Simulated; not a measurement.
# Cr2Cl2O2, a composed functional: a self-consistent calculation at fixed positions

Program: an electronic-structure code (development build), plane waves with its own PAW datasets. The cell is a known structure type with other elements put in, at an estimated volume. It was generated, and needn't be a real material.

## Input

Lengths are in Å, energies in eV and positions fractional. Keys for the starting density, mixing and convergence are left out.

```yaml
crystal:
  lattice:
    - [3.817163, 0.0, 0.0]
    - [0.0, 7.787013, 0.0]
    - [0.0, 0.0, 3.359104]
  atoms:
    - { symbol: Cr, position: [0.0, 0.097, 0.5] }
    - { symbol: Cr, position: [0.5, 0.903, 0.0] }
    - { symbol: Cl, position: [0.0, 0.305, 0.0] }
    - { symbol: Cl, position: [0.5, 0.695, 0.5] }
    - { symbol: O, position: [0.0, 0.917, 0.0] }
    - { symbol: O, position: [0.5, 0.083, 0.5] }
kpoints:
  mp_grid: { grid: [3, 2, 4], shift: [0, 0, 0] }
magnetization:
  spin_polarized: false
scf:
  occupations: { method: fermi_dirac }
hamiltonian:
  pseudopotentials: { kind: paw }
  xc:
    exchange: pbe
    correlation: pbe
    exx: { coeff: 0.31, omega: 0.173 }
basis:
  ecutwfc: 420
```

## Result

The hybrid ran on the mesh above. Its free energy and density were then corrected to a 5×3×5 mesh, by adding the change that a PBE run showed between the two meshes.

- Free energy: -10047.8209 eV per cell, -1674.6368 eV per atom (its zero depends on the PAW datasets)
- Valence electrons: 54
- k-points at the start of the run: 12
- Spin: not polarised

Electrons near each atom are the smooth valence density's integral over a sphere (radii in Å: Cr 1.40, Cl 1.28, O 0.95). The spheres may overlap, only waves up to 11 Å⁻¹ are summed, and the values aren't ionic charges.

| Atom | Electrons |
|---|---|
| Cr 1 | 13.77 |
| Cr 2 | 13.77 |
| Cl 3 | 6.28 |
| Cl 4 | 6.28 |
| O 5 | 5.73 |
| O 6 | 5.73 |

Long-wave Fourier components of the smooth valence density, as its integral over the cell times exp(-iG·r), in electrons:

| h k l | d, Å | Re | Im |
|---|---|---|---|
| 0 1 0 | 7.787 | 26.8 | 0.00 |
| 0 2 0 | 3.893 | 5.07 | 0.00 |
| 1 1 0 | 3.428 | 0.00 | -14.4 |
| 1 -1 0 | 3.428 | 0.00 | 14.4 |
| 0 1 1 | 3.084 | 0.00 | 8.34 |
| 0 1 -1 | 3.084 | 0.00 | 8.34 |
| 1 2 0 | 2.726 | 0.00 | -5.41 |
| 1 -2 0 | 2.726 | 0.00 | 5.41 |
| 0 3 0 | 2.596 | 0.44 | 0.00 |
| 0 2 1 | 2.543 | 0.00 | 25.4 |
| 0 2 -1 | 2.543 | 0.00 | 25.4 |
| 1 0 1 | 2.522 | -3.33 | 0.00 |
| 1 0 -1 | 2.522 | -3.33 | 0.00 |
| 1 1 1 | 2.399 | -7.92 | 0.00 |

This state isn't known to be the ground state.
